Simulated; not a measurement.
# Pd10As2, BLYP +U: a self-consistent calculation at fixed positions

Program: an electronic-structure code (development build), plane waves with its own PAW datasets. The cell matches entry 1541209 of the Crystallography Open Database, at 0.992 times its volume per atom.

## Input

Lengths are in Å, energies in eV and positions fractional. Keys for the starting density, mixing and convergence are left out.

```yaml
crystal:
  lattice:
    - [2.75273321, 3.85931201, 0.0]
    - [2.75273321, -3.85931201, 0.0]
    - [1.31319337, 0.0, -8.30057775]
  atoms:
    - { symbol: Pd, position: [0.769, 0.231, 0.5] }
    - { symbol: As, position: [0.751, 0.793, 0.715] }
    - { symbol: As, position: [0.207, 0.249, 0.285] }
    - { symbol: Pd, position: [0.251, 0.265, 0.993] }
    - { symbol: Pd, position: [0.735, 0.749, 0.007] }
    - { symbol: Pd, position: [0.133, 0.867, 0.5] }
    - { symbol: Pd, position: [0.784, 0.284, 0.824] }
    - { symbol: Pd, position: [0.716, 0.216, 0.176] }
    - { symbol: Pd, position: [0.271, 0.809, 0.826] }
    - { symbol: Pd, position: [0.191, 0.729, 0.174] }
    - { symbol: Pd, position: [0.315, 0.397, 0.647] }
    - { symbol: Pd, position: [0.603, 0.685, 0.353] }
kpoints:
  mp_grid: { grid: [4, 4, 2], shift: [0.0, 0.0, 0.5] }
magnetization:
  spin_polarized: false
scf:
  occupations: { method: fermi_dirac, width: 0.12 }
  lower_state_search: "off"
hamiltonian:
  pseudopotentials: { kind: paw }
  xc: blyp
  hubbard:
    projectors: all-electron-ortho-atomic
    sites: [{ species: Pd, l: d, u_eff: 1.91 }]
basis:
  ecutwfc: 420
```

## Result

- Free energy: -79605.3669 eV per cell, -6633.7806 eV per atom (its zero depends on the PAW datasets)
- Energy extrapolated to zero smearing: -79605.2378 eV per cell
- Valence electrons: 210
- k-points at the start of the run: 10
- Spin: not polarised

Electrons near each atom are the smooth valence density's integral over a sphere (radii in Å: Pd 1.40, As 1.40). The spheres may overlap, only waves up to 11 Å⁻¹ are summed, and the values aren't ionic charges.

| Atom | Electrons |
|---|---|
| Pd 1 | 17.41 |
| As 2 | 14.51 |
| As 3 | 14.51 |
| Pd 4 | 17.50 |
| Pd 5 | 17.50 |
| Pd 6 | 17.55 |
| Pd 7 | 17.51 |
| Pd 8 | 17.51 |
| Pd 9 | 17.53 |
| Pd 10 | 17.53 |
| Pd 11 | 17.48 |
| Pd 12 | 17.48 |

Eigenvalues of the Hubbard occupation matrices (for one spin):

- Pd 1 4d: 0.91 0.95 0.95 0.97 0.98
- Pd 4 4d: 0.91 0.94 0.96 0.96 0.97
- Pd 5 4d: 0.91 0.94 0.96 0.96 0.97
- Pd 6 4d: 0.90 0.92 0.97 0.97 0.98
- Pd 7 4d: 0.92 0.93 0.95 0.96 0.97
- Pd 8 4d: 0.92 0.93 0.95 0.96 0.97
- Pd 9 4d: 0.91 0.93 0.96 0.97 0.98
- Pd 10 4d: 0.91 0.93 0.96 0.97 0.98
- Pd 11 4d: 0.91 0.95 0.96 0.97 0.98
- Pd 12 4d: 0.91 0.95 0.96 0.97 0.98

Long-wave Fourier components of the smooth valence density, as the integral over the cell of the density times exp(-iG·r), in electrons:

| h k l | d, Å | Re | Im |
|---|---|---|---|
| 0 0 1 | 8.301 | 4.17 | 0.00 |
| 0 1 0 | 4.445 | -0.75 | 0.09 |
| 1 0 0 | 4.445 | -0.75 | -0.09 |
| 0 0 2 | 4.150 | -5.82 | 0.00 |
| 0 1 1 | 4.145 | -5.00 | 0.42 |
| 1 0 1 | 4.145 | -5.00 | -0.42 |
| 1 -1 0 | 3.859 | 4.51 | 5.06 |
| 0 1 -1 | 3.726 | 1.84 | 1.76 |
| 1 0 -1 | 3.726 | 1.84 | -1.76 |
| 1 -1 1 | 3.499 | -1.72 | 0.34 |
| 1 -1 -1 | 3.499 | -1.72 | 0.34 |
| 0 1 2 | 3.248 | 1.77 | 1.21 |
| 1 0 2 | 3.248 | 1.77 | -1.21 |
| 0 1 -2 | 2.857 | 13.4 | -6.67 |

This state isn't known to be the ground state.
